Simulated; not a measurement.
# CO2H4, r2SCAN: a self-consistent calculation at fixed positions

Program: an electronic-structure code (development build), plane waves with its own PAW datasets. The system is an isolated atom, molecule or cluster in a periodic box.

## Input

Lengths are in Å, energies in eV and positions fractional. Keys for the starting density, mixing and convergence are left out.

```yaml
crystal:
  lattice:
    - [13.631199, 0.0, 0.0]
    - [0.0, 14.222288, 0.0]
    - [0.0, 0.0, 13.523432]
  atoms:
    - { symbol: C, position: [0.532003011, 0.491520079, 0.491907174] }
    - { symbol: O, position: [0.480139308, 0.577934779, 0.484964433] }
    - { symbol: O, position: [0.462555384, 0.411132088, 0.505384446] }
    - { symbol: H, position: [0.571040017, 0.482236928, 0.432378312] }
    - { symbol: H, position: [0.569880503, 0.476981722, 0.567621688] }
    - { symbol: H, position: [0.443573595, 0.588867912, 0.542639092] }
    - { symbol: H, position: [0.428959983, 0.420653133, 0.444154135] }
kpoints:
  mp_grid: { grid: [1, 1, 1], shift: [0.0, 0.0, 0.0] }
magnetization:
  spin_polarized: false
scf:
  occupations: { method: fermi_dirac }
  lower_state_search: "off"
hamiltonian:
  pseudopotentials: { kind: paw }
  xc: r2scan
basis:
  ecutwfc: 500
```

## Result

- Free energy: -1451.0243 eV per cell, -207.2892 eV per atom (its zero depends on the PAW datasets)
- Energy extrapolated to zero smearing: -1451.0243 eV per cell
- Valence electrons: 20
- k-points at the start of the run: 1
- Spin: not polarised

Electrons near each atom are the smooth valence density's integral over a sphere (radii in Å: C 1.06, O 0.95, H 0.66). The spheres may overlap, only waves up to 11 Å⁻¹ are summed, and the values aren't ionic charges.

| Atom | Electrons |
|---|---|
| C 1 | 4.81 |
| O 2 | 6.01 |
| O 3 | 5.93 |
| H 4 | 1.06 |
| H 5 | 0.81 |
| H 6 | 1.13 |
| H 7 | 1.10 |

Long-wave Fourier components of the smooth valence density, as its integral over the cell times exp(-iG·r), in electrons:

| h k l | d, Å | Re | Im |
|---|---|---|---|
| 0 1 0 | 14.222 | -17.7 | -0.79 |
| 1 0 0 | 13.631 | -19.0 | -1.27 |
| 0 0 1 | 13.523 | -19.3 | -0.62 |
| 1 1 0 | 9.841 | 16.5 | 1.55 |
| 1 -1 0 | 9.841 | 17.1 | 0.21 |
| 0 1 1 | 9.800 | 17.3 | 1.33 |
| 0 1 -1 | 9.800 | 16.9 | 0.20 |
| 1 0 1 | 9.600 | 18.3 | 1.89 |
| 1 0 -1 | 9.600 | 18.4 | 0.69 |
| 1 1 1 | 7.957 | -16.1 | -2.10 |
| 1 1 -1 | 7.957 | -15.7 | -1.02 |
| 1 -1 1 | 7.957 | -16.3 | -0.81 |
| 1 -1 -1 | 7.957 | -16.8 | 0.28 |
| 0 2 0 | 7.111 | 11.7 | 1.20 |

This state isn't known to be the ground state.
